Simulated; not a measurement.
# Os4As8, r2SCAN: a self-consistent calculation at fixed positions

Program: an electronic-structure code (development build), plane waves with its own PAW datasets. The cell is a known structure type with other elements put in, at an estimated volume. It was generated, and needn't be a real material.

## Input

Lengths are in Å, energies in eV and positions fractional. Keys for the starting density, mixing and convergence are left out.

```yaml
crystal:
  lattice:
    - [5.711243, 0.0, 0.0]
    - [0.0, 5.711243, 0.0]
    - [0.0, 0.0, 5.711243]
  atoms:
    - { symbol: Os, position: [0.0, 0.0, 0.0] }
    - { symbol: Os, position: [0.5, 0.0, 0.5] }
    - { symbol: Os, position: [0.5, 0.5, 0.0] }
    - { symbol: Os, position: [0.0, 0.5, 0.5] }
    - { symbol: As, position: [0.384, 0.384, 0.384] }
    - { symbol: As, position: [0.116, 0.616, 0.884] }
    - { symbol: As, position: [0.884, 0.116, 0.616] }
    - { symbol: As, position: [0.616, 0.884, 0.116] }
    - { symbol: As, position: [0.616, 0.616, 0.616] }
    - { symbol: As, position: [0.884, 0.384, 0.116] }
    - { symbol: As, position: [0.116, 0.884, 0.384] }
    - { symbol: As, position: [0.384, 0.116, 0.884] }
kpoints:
  mp_grid: { grid: [3, 3, 3], shift: [0.0, 0.0, 0.0] }
magnetization:
  spin_polarized: false
scf:
  occupations: { method: fermi_dirac }
  lower_state_search: "off"
hamiltonian:
  pseudopotentials: { kind: paw }
  xc: r2scan
basis:
  ecutwfc: 500
```

## Result

- Free energy: -84502.6044 eV per cell, -7041.8837 eV per atom (its zero depends on the PAW datasets)
- Energy extrapolated to zero smearing: -84502.4479 eV per cell
- Valence electrons: 184
- k-points at the start of the run: 4
- Spin: not polarised

Electrons near each atom are the smooth valence density's integral over a sphere (radii in Å: Os 1.40, As 1.40). The spheres may overlap, only waves up to 11 Å⁻¹ are summed, and the values aren't ionic charges.

| Atom | Electrons |
|---|---|
| Os 1 | 15.49 |
| Os 2 | 15.49 |
| Os 3 | 15.49 |
| Os 4 | 15.49 |
| As 5 | 14.72 |
| As 6 | 14.72 |
| As 7 | 14.72 |
| As 8 | 14.72 |
| As 9 | 14.72 |
| As 10 | 14.72 |
| As 11 | 14.72 |
| As 12 | 14.72 |

Long-wave Fourier components of the smooth valence density, as the integral over the cell of the density times exp(-iG·r), in electrons:

| h k l | d, Å | Re | Im |
|---|---|---|---|
| 1 1 1 | 3.297 | 4.75 | 0.00 |
| 1 1 -1 | 3.297 | 4.75 | 0.00 |
| 1 -1 1 | 3.297 | 4.75 | 0.00 |
| 1 -1 -1 | 3.297 | 4.75 | 0.00 |
| 0 0 2 | 2.856 | 43.6 | 0.00 |
| 0 2 0 | 2.856 | 43.6 | 0.00 |
| 2 0 0 | 2.856 | 43.6 | 0.00 |
| 0 2 1 | 2.554 | 47.4 | 0.00 |
| 0 2 -1 | 2.554 | -47.4 | 0.00 |
| 1 0 2 | 2.554 | 47.4 | 0.00 |
| 1 0 -2 | 2.554 | -47.4 | 0.00 |
| 2 1 0 | 2.554 | 47.4 | 0.00 |
| 2 -1 0 | 2.554 | -47.4 | 0.00 |
| 1 1 2 | 2.332 | -32.7 | 0.00 |

This state isn't known to be the ground state.
